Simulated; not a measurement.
# Mg4Na4As4, r2SCAN: a self-consistent calculation at fixed positions

Program: an electronic-structure code (development build), plane waves with its own PAW datasets. The cell is a slab in vacuum. It was generated, and needn't be a real material.

## Input

Lengths are in Å, energies in eV and positions fractional. Keys for the starting density, mixing and convergence are left out.

```yaml
crystal:
  lattice:
    - [4.253126, 0.0, 0.0]
    - [0.090526, -4.307141, 0.0]
    - [0.0, 0.0, 28.60921702]
  atoms:
    - { symbol: Mg, position: [0.008019, 0.958788, 0.37952258] }
    - { symbol: Mg, position: [0.916436, 0.863339, 0.62902539] }
    - { symbol: Mg, position: [0.449986, 0.403622, 0.38725594] }
    - { symbol: Mg, position: [0.440261, 0.324198, 0.61550973] }
    - { symbol: Na, position: [0.980899, 0.488466, 0.29710705] }
    - { symbol: Na, position: [0.996857, 0.348373, 0.53921752] }
    - { symbol: Na, position: [0.450874, 0.919956, 0.46240169] }
    - { symbol: Na, position: [0.426243, 0.767479, 0.70289295] }
    - { symbol: As, position: [0.003141, 0.408107, 0.43513357] }
    - { symbol: As, position: [0.012924, 0.253183, 0.67039866] }
    - { symbol: As, position: [0.479076, 0.940071, 0.33138647] }
    - { symbol: As, position: [0.487669, 0.83374, 0.56862347] }
kpoints:
  mp_grid: { grid: [4, 4, 1], shift: [0.0, 0.0, 0.0] }
magnetization:
  spin_polarized: false
scf:
  occupations: { method: fermi_dirac }
  lower_state_search: "off"
hamiltonian:
  pseudopotentials: { kind: paw }
  xc: r2scan
efield:
  axis: 3
  dipole_correction: true
  amplitude: -0.171
basis:
  ecutwfc: 500
```

## Result

- Free energy: -33124.3906 eV per cell, -2760.3659 eV per atom (its zero depends on the PAW datasets)
- Energy extrapolated to zero smearing: -33124.3905 eV per cell
- Valence electrons: 136
- k-points at the start of the run: 10
- Spin: not polarised

Electrons near each atom are the smooth valence density's integral over a sphere (radii in Å: Mg 1.40, Na 1.40, As 1.40). The spheres may overlap, only waves up to 11 Å⁻¹ are summed, and the values aren't ionic charges.

| Atom | Electrons |
|---|---|
| Mg 1 | 9.24 |
| Mg 2 | 9.47 |
| Mg 3 | 9.26 |
| Mg 4 | 9.24 |
| Na 5 | 8.20 |
| Na 6 | 8.27 |
| Na 7 | 8.28 |
| Na 8 | 8.24 |
| As 9 | 14.33 |
| As 10 | 14.41 |
| As 11 | 14.27 |
| As 12 | 14.28 |

Long-wave Fourier components of the smooth valence density, as its integral over the cell times exp(-iG·r), in electrons:

| h k l | d, Å | Re | Im |
|---|---|---|---|
| 0 0 1 | 28.609 | -93.5 | 1.03 |
| 0 0 2 | 14.305 | 7.81 | -0.49 |
| 0 0 3 | 9.536 | 44.3 | -1.35 |
| 0 0 4 | 7.152 | -35.4 | 2.79 |
| 0 0 5 | 5.722 | 4.48 | -2.54 |
| 0 0 6 | 4.768 | 3.02 | 0.92 |
| 0 1 0 | 4.307 | 5.61 | -3.24 |
| 0 1 1 | 4.259 | -2.16 | 5.84 |
| 0 1 -1 | 4.259 | -4.71 | 1.71 |
| 1 0 0 | 4.252 | 1.08 | -10.2 |
| 1 0 1 | 4.206 | 0.47 | 7.90 |
| 1 0 -1 | 4.206 | -0.17 | 5.63 |
| 0 1 2 | 4.124 | -2.57 | -5.16 |
| 0 1 -2 | 4.124 | -2.78 | -0.67 |

This state isn't known to be the ground state.
